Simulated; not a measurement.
# HoN, PBE with spin-orbit coupling: a self-consistent calculation at fixed positions

Program: an electronic-structure code (development build), plane waves with its own PAW datasets. The cell is a known structure type with other elements put in, at an estimated volume. It was generated, and needn't be a real material.

## Input

Lengths are in Å, energies in eV and positions fractional. Keys for the starting density, mixing and convergence are left out.

```yaml
crystal:
  lattice:
    - [0.0, 2.397266, 2.397266]
    - [2.397266, 0.0, 2.397266]
    - [2.397266, 2.397266, 0.0]
  atoms:
    - { symbol: Ho, position: [0.0, 0.0, 0.0], spin: 4, spin_axis: [0.0, 0.70711, 0.70711] }
    - { symbol: "N", position: [0.5, 0.5, 0.5] }
kpoints:
  mp_grid: { grid: [6, 6, 6], shift: [0.0, 0.0, 0.0] }
magnetization:
  noncollinear: true
  spin_orbit: true
scf:
  occupations: { method: fermi_dirac }
hamiltonian:
  pseudopotentials: { kind: paw_fr }
  xc: pbe
basis:
  ecutwfc: 420
```

## Result

- Free energy: -11719.3959 eV per cell, -5859.6979 eV per atom (its zero depends on the PAW datasets)
- Energy extrapolated to zero smearing: -11719.3824 eV per cell
- Valence electrons: 26
- k-points at the start of the run: 46
- Spin: spinor wavefunctions
- Total spin moment of the cell: about (0.0, 2.7, 2.7) μB

Electrons near each atom are the smooth valence density's integral over a sphere (radii in Å: Ho 1.40, N 1.02). The spheres may overlap, only waves up to 11 Å⁻¹ are summed, and the values aren't ionic charges. The spin moments are the program's own, under a smooth weight round each atom that overlaps its neighbours', so an atom can show some of a neighbour's spin and they needn't add up to the total.

| Atom | Electrons | Spin moment (x, y, z), μB |
|---|---|---|
| Ho 1 | 19.08 | 0.00, 2.53, 2.53 |
| N 2 | 4.88 | 0.00, 0.10, 0.10 |

Long-wave Fourier components of the smooth valence density, as its integral over the cell times exp(-iG·r), in electrons:

| h k l | d, Å | Re | Im |
|---|---|---|---|
| 0 0 1 | 2.768 | 9.45 | 0.00 |
| 0 1 0 | 2.768 | 9.45 | 0.00 |
| 1 0 0 | 2.768 | 9.45 | 0.00 |
| 1 1 1 | 2.768 | 9.45 | 0.00 |
| 0 1 1 | 2.397 | 14.0 | 0.00 |
| 1 0 1 | 2.397 | 14.1 | 0.00 |
| 1 1 0 | 2.397 | 14.1 | 0.00 |
| 0 1 -1 | 1.695 | 8.73 | 0.00 |
| 1 0 -1 | 1.695 | 8.74 | 0.00 |
| 1 1 2 | 1.695 | 8.74 | 0.00 |
| 1 -1 0 | 1.695 | 8.74 | 0.00 |
| 1 2 1 | 1.695 | 8.74 | 0.00 |
| 2 1 1 | 1.695 | 8.74 | 0.00 |
| 0 1 2 | 1.446 | 4.64 | 0.00 |

A later search on this cell and these settings reached a state 2.7 meV per atom lower, so the state above isn't the ground state. An open f shell has many self-consistent states, and a run often ends in a higher one.
